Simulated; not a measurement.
# MgLa, r2SCAN: a self-consistent calculation at fixed positions

Program: an electronic-structure code (development build), plane waves with its own PAW datasets. The cell is a known structure type with other elements put in, then strained and with its atoms displaced. It was generated, and needn't be a real material.

## Input

Lengths are in Å, energies in eV and positions fractional. Keys for the starting density, mixing and convergence are left out.

```yaml
crystal:
  lattice:
    - [3.876714, -0.001449, 0.009027]
    - [-0.001449, 3.894891, 0.005674]
    - [0.009027, 0.005674, 3.84532]
  atoms:
    - { symbol: Mg, position: [0.003596, 0.030655, 0.007996] }
    - { symbol: La, position: [0.507096, 0.539676, 0.533372] }
kpoints:
  mp_grid: { grid: [5, 5, 5], shift: [0.5, 0.0, 0.0] }
magnetization:
  spin_polarized: false
scf:
  occupations: { method: fermi_dirac }
  lower_state_search: "off"
hamiltonian:
  pseudopotentials: { kind: paw }
  xc: r2scan
basis:
  ecutwfc: 500
```

## Result

- Free energy: -8191.3060 eV per cell, -4095.6530 eV per atom (its zero depends on the PAW datasets)
- Energy extrapolated to zero smearing: -8191.2802 eV per cell
- Valence electrons: 21
- k-points at the start of the run: 63
- Spin: not polarised

Electrons near each atom are the smooth valence density's integral over a sphere (radii in Å: Mg 1.40, La 1.40). The spheres may overlap, only waves up to 11 Å⁻¹ are summed, and the values aren't ionic charges.

| Atom | Electrons |
|---|---|
| Mg 1 | 8.97 |
| La 2 | 8.22 |

Long-wave Fourier components of the smooth valence density, as its integral over the cell times exp(-iG·r), in electrons:

| h k l | d, Å | Re | Im |
|---|---|---|---|
| 0 1 0 | 3.895 | 2.24 | -0.10 |
| 1 0 0 | 3.877 | 2.22 | 0.08 |
| 0 0 1 | 3.845 | 2.37 | 0.78 |
| 1 -1 0 | 2.749 | 9.92 | 1.82 |
| 1 1 0 | 2.747 | 9.79 | -2.40 |
| 0 1 1 | 2.740 | 9.56 | -3.10 |
| 1 0 1 | 2.736 | 9.93 | -1.32 |
| 0 1 -1 | 2.732 | 10.0 | -1.09 |
| 1 0 -1 | 2.724 | 9.97 | 0.72 |
| 1 1 1 | 2.241 | 4.00 | -0.57 |
| 1 -1 1 | 2.237 | 3.91 | 0.74 |
| 1 -1 -1 | 2.235 | 3.99 | 0.48 |
| 1 1 -1 | 2.229 | 3.89 | -0.82 |
| 0 2 0 | 1.947 | 6.40 | -2.75 |

This state isn't known to be the ground state.
